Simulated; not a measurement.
# CH4, PBE: a self-consistent calculation at fixed positions

Program: an electronic-structure code (development build), plane waves with its own PAW datasets. The system is an isolated atom, molecule or cluster in a periodic box.

## Input

Lengths are in Å, energies in eV and positions fractional. Keys for the starting density, mixing and convergence are left out.

```yaml
crystal:
  lattice:
    - [13.122364, 0.0, 0.0]
    - [0.0, 13.120084, 0.0]
    - [0.0, 0.0, 12.949368]
  atoms:
    - { symbol: C, position: [0.492222954, 0.500256114, 0.500480391] }
    - { symbol: H, position: [0.435500478, 0.526027762, 0.558681492] }
    - { symbol: H, position: [0.564499522, 0.498427086, 0.537484005] }
    - { symbol: H, position: [0.495043757, 0.564423839, 0.441318508] }
    - { symbol: H, position: [0.469996678, 0.435576161, 0.468549527] }
kpoints:
  mp_grid: { grid: [1, 1, 1], shift: [0.0, 0.0, 0.0] }
magnetization:
  spin_polarized: false
scf:
  occupations: { method: fermi_dirac, width: 0.0339 }
  lower_state_search: "off"
hamiltonian:
  pseudopotentials: { kind: paw }
  xc: pbe
basis:
  ecutwfc: 420
```

## Result

- Free energy: -315.4134 eV per cell, -63.0827 eV per atom (its zero depends on the PAW datasets)
- Energy extrapolated to zero smearing: -315.4134 eV per cell
- Valence electrons: 8
- k-points at the start of the run: 1
- Spin: not polarised

Electrons near each atom are the smooth valence density's integral over a sphere (radii in Å: C 1.06, H 0.66). The spheres may overlap, only waves up to 11 Å⁻¹ are summed, and the values aren't ionic charges.

| Atom | Electrons |
|---|---|
| C 1 | 4.67 |
| H 2 | 0.85 |
| H 3 | 0.90 |
| H 4 | 0.82 |
| H 5 | 1.01 |

Long-wave Fourier components of the smooth valence density, as its integral over the cell times exp(-iG·r), in electrons:

| h k l | d, Å | Re | Im |
|---|---|---|---|
| 1 0 0 | 13.122 | -7.63 | -0.40 |
| 0 1 0 | 13.120 | -7.64 | 0.15 |
| 0 0 1 | 12.949 | -7.62 | 0.05 |
| 1 1 0 | 9.278 | 7.28 | 0.23 |
| 1 -1 0 | 9.278 | 7.27 | 0.52 |
| 1 0 1 | 9.217 | 7.27 | 0.36 |
| 1 0 -1 | 9.217 | 7.26 | 0.38 |
| 0 1 1 | 9.216 | 7.29 | -0.20 |
| 0 1 -1 | 9.216 | 7.27 | -0.05 |
| 1 1 1 | 7.542 | -6.97 | -0.16 |
| 1 1 -1 | 7.542 | -6.92 | -0.29 |
| 1 -1 1 | 7.542 | -6.92 | -0.45 |
| 1 -1 -1 | 7.542 | -6.94 | -0.48 |
| 2 0 0 | 6.561 | 6.60 | 0.73 |

This state isn't known to be the ground state.
